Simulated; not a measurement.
# Ni2As2, PBE: a self-consistent calculation at fixed positions

Program: an electronic-structure code (development build), plane waves with its own PAW datasets. The cell is a known structure type with other elements put in, at an estimated volume, with no exact symmetry. It was generated, and needn't be a real material.

## Input

Lengths are in Å, energies in eV and positions fractional. Keys for the starting density, mixing and convergence are left out.

```yaml
crystal:
  lattice:
    - [1.803786, 3.158634, -0.021457]
    - [-1.806083, 3.159961, -0.0045]
    - [-0.023581, -0.02084, 5.051844]
  atoms:
    - { symbol: Ni, position: [0.007351, 0.007204, 0.980112], spin: 1.5, spin_axis: [0.0, 0.0, 1.0] }
    - { symbol: Ni, position: [0.999189, 0.005773, 0.497469], spin: 1.5, spin_axis: [0.94914, 0.0, -0.31485] }
    - { symbol: As, position: [0.309127, 0.370567, 0.245709] }
    - { symbol: As, position: [0.658156, 0.651107, 0.750226] }
kpoints:
  mp_grid: { grid: [6, 6, 4], shift: [0.0, 0.0, 0.0] }
magnetization:
  noncollinear: true
  spin_orbit: false
scf:
  occupations: { method: fermi_dirac, width: 0.0365 }
hamiltonian:
  pseudopotentials: { kind: paw }
  xc: pbe
basis:
  ecutwfc: 420
```

## Result

The moments were held by a constraint that the input above leaves out: spin_locking {"lock_directions": true}.

- Free energy: -21392.7171 eV per cell, -5348.1793 eV per atom (its zero depends on the PAW datasets)
- Energy extrapolated to zero smearing: -21392.7128 eV per cell
- Valence electrons: 66
- k-points at the start of the run: 76
- Spin: spinor wavefunctions, with every site's spin moment under 0.01 μB

Electrons near each atom are the smooth valence density's integral over a sphere (radii in Å: Ni 1.38, As 1.40). The spheres may overlap, only waves up to 11 Å⁻¹ are summed, and the values aren't ionic charges.

| Atom | Electrons |
|---|---|
| Ni 1 | 18.06 |
| Ni 2 | 18.01 |
| As 3 | 14.22 |
| As 4 | 14.29 |

Long-wave Fourier components of the smooth valence density, as the integral over the cell of the density times exp(-iG·r), in electrons:

| h k l | d, Å | Re | Im |
|---|---|---|---|
| 0 0 1 | 5.051 | 0.24 | 1.76 |
| 1 1 0 | 3.159 | 19.6 | -2.00 |
| 0 1 0 | 3.135 | 14.7 | -0.24 |
| 1 0 0 | 3.133 | 18.4 | -1.55 |
| 1 1 -1 | 2.688 | -17.4 | -2.55 |
| 1 0 -1 | 2.677 | 16.1 | -0.59 |
| 0 1 1 | 2.669 | -14.4 | 2.08 |
| 1 1 1 | 2.669 | 16.8 | 1.42 |
| 0 1 -1 | 2.659 | 13.8 | -2.64 |
| 1 0 1 | 2.648 | -16.3 | -1.15 |
| 0 0 2 | 2.526 | 6.74 | 3.03 |
| 1 1 -2 | 1.981 | 25.3 | -4.09 |
| 1 0 -2 | 1.978 | 27.0 | -2.79 |
| 0 1 2 | 1.971 | 29.0 | 1.69 |
